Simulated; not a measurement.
# Y2Sb2Ni2SmBi, PBE: a self-consistent calculation at fixed positions

Program: an electronic-structure code (development build), plane waves with its own PAW datasets. The cell is a stack of two films. It was generated, and needn't be a real material.

## Input

Lengths are in Å, energies in eV and positions fractional. Keys for the starting density, mixing and convergence are left out.

```yaml
crystal:
  lattice:
    - [4.605347, -0.019288, -0.014059]
    - [2.319377, -4.010318, 0.029077]
    - [-0.037126, -0.110097, 12.243798]
  atoms:
    - { symbol: "Y", position: [0.767924, 0.509724, 0.041024] }
    - { symbol: "Y", position: [0.109991, 0.84174, 0.350308] }
    - { symbol: Sb, position: [0.468622, 0.166632, 0.203845] }
    - { symbol: Sb, position: [0.733565, 0.529215, 0.497598] }
    - { symbol: Ni, position: [0.716979, 0.549668, 0.265324] }
    - { symbol: Ni, position: [0.097704, 0.820399, 0.567866] }
    - { symbol: Sm, position: [0.485888, 0.942857, 0.746231] }
    - { symbol: Bi, position: [0.129501, 0.636239, 0.896487] }
kpoints:
  mp_grid: { grid: [5, 5, 2], shift: [0.0, 0.0, 0.5] }
magnetization:
  spin_polarized: true
scf:
  occupations: { method: fermi_dirac, width: 0.0179 }
hamiltonian:
  pseudopotentials: { kind: paw }
  xc: pbe
basis:
  ecutwfc: 420
```

## Result

- Free energy: -52990.9543 eV per cell, -6623.8693 eV per atom (its zero depends on the PAW datasets)
- Energy extrapolated to zero smearing: -52990.9488 eV per cell
- Valence electrons: 119
- k-points at the start of the run: 25
- Spin: collinear
- Total spin moment of the cell: about 5.6 μB

Electrons near each atom are the smooth valence density's integral over a sphere (radii in Å: Y 1.40, Sb 1.40, Ni 1.38, Sm 1.40, Bi 1.40). The spheres may overlap, only waves up to 11 Å⁻¹ are summed, and the values aren't ionic charges. The spin moments are the program's own, from other spheres that don't overlap.

| Atom | Electrons | Spin moment, μB |
|---|---|---|
| Y 1 | 8.88 | -0.01 |
| Y 2 | 8.96 | 0.00 |
| Sb 3 | 13.22 | 0.00 |
| Sb 4 | 13.11 | -0.01 |
| Ni 5 | 17.67 | -0.01 |
| Ni 6 | 17.36 | -0.12 |
| Sm 7 | 13.69 | 5.66 |
| Bi 8 | 13.13 | -0.03 |

Long-wave Fourier components of the smooth valence density, as its integral over the cell times exp(-iG·r), in electrons:

| h k l | d, Å | Re | Im |
|---|---|---|---|
| 0 0 1 | 12.242 | -13.1 | -11.4 |
| 0 0 2 | 6.121 | -8.26 | -0.41 |
| 0 0 3 | 4.081 | -11.1 | 27.7 |
| 1 1 0 | 4.006 | 0.16 | -9.50 |
| 0 1 0 | 4.000 | -12.9 | 28.9 |
| 1 0 0 | 3.977 | -0.25 | 8.78 |
| 0 1 1 | 3.823 | -20.1 | 2.39 |
| 1 1 1 | 3.811 | -28.8 | 7.99 |
| 1 1 -1 | 3.803 | -4.83 | 8.14 |
| 1 0 -1 | 3.798 | -29.3 | -8.92 |
| 0 1 -1 | 3.782 | 6.89 | -31.0 |
| 1 0 1 | 3.766 | 10.5 | 5.96 |
| 0 1 2 | 3.377 | -19.6 | -0.10 |
| 1 1 2 | 3.357 | 19.6 | 4.91 |

This state isn't known to be the ground state. An open f shell has many self-consistent states, and a run often ends in a higher one.
